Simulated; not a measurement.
# DyAg2In, PBEsol: a self-consistent calculation at fixed positions

Program: an electronic-structure code (development build), plane waves with its own PAW datasets. The cell is a slab in vacuum. It was generated, and needn't be a real material.

## Input

Lengths are in Å, energies in eV and positions fractional. Keys for the starting density, mixing and convergence are left out.

```yaml
crystal:
  lattice:
    - [4.894324, 0.0, 0.0]
    - [0.186067, 5.03342, 0.0]
    - [0.0, 0.0, 19.31863618]
  atoms:
    - { symbol: Dy, position: [0.131165, 0.898513, 0.43998965] }
    - { symbol: Ag, position: [0.678043, 0.838414, 0.56001035] }
    - { symbol: Ag, position: [0.15164, 0.412025, 0.53319372] }
    - { symbol: In, position: [0.624558, 0.346235, 0.47267932] }
kpoints:
  mp_grid: { grid: [4, 4, 1], shift: [0.5, 0.5, 0.0] }
magnetization:
  spin_polarized: false
scf:
  occupations: { method: fermi_dirac, width: 0.1017 }
  lower_state_search: "off"
hamiltonian:
  pseudopotentials: { kind: paw }
  xc: pbesol
efield:
  axis: 3
  dipole_correction: true
basis:
  ecutwfc: 420
```

## Result

- Free energy: -31060.9525 eV per cell, -7765.2381 eV per atom (its zero depends on the PAW datasets)
- Energy extrapolated to zero smearing: -31060.4989 eV per cell
- Valence electrons: 71
- k-points at the start of the run: 8
- Spin: not polarised

Electrons near each atom are the smooth valence density's integral over a sphere (radii in Å: Dy 1.40, Ag 1.40, In 1.40). The spheres may overlap, only waves up to 11 Å⁻¹ are summed, and the values aren't ionic charges.

| Atom | Electrons |
|---|---|
| Dy 1 | 17.80 |
| Ag 2 | 17.89 |
| Ag 3 | 18.05 |
| In 4 | 11.48 |

Long-wave Fourier components of the smooth valence density, as its integral over the cell times exp(-iG·r), in electrons:

| h k l | d, Å | Re | Im |
|---|---|---|---|
| 0 0 1 | 19.319 | -66.8 | 1.42 |
| 0 0 2 | 9.659 | 55.2 | -2.84 |
| 0 0 3 | 6.439 | -38.9 | 4.13 |
| 0 1 0 | 5.033 | 1.86 | 6.28 |
| 1 0 0 | 4.891 | 5.92 | -3.16 |
| 0 1 1 | 4.871 | -2.02 | -8.38 |
| 0 1 -1 | 4.871 | 0.48 | -1.54 |
| 0 0 4 | 4.830 | 21.0 | -5.09 |
| 1 0 1 | 4.741 | -11.1 | -0.16 |
| 1 0 -1 | 4.741 | 0.06 | 6.54 |
| 0 1 2 | 4.464 | 0.00 | 7.73 |
| 0 1 -2 | 4.464 | -4.40 | -5.03 |
| 1 0 2 | 4.364 | 14.3 | 2.58 |
| 1 0 -2 | 4.364 | -5.33 | -9.03 |

This state isn't known to be the ground state.
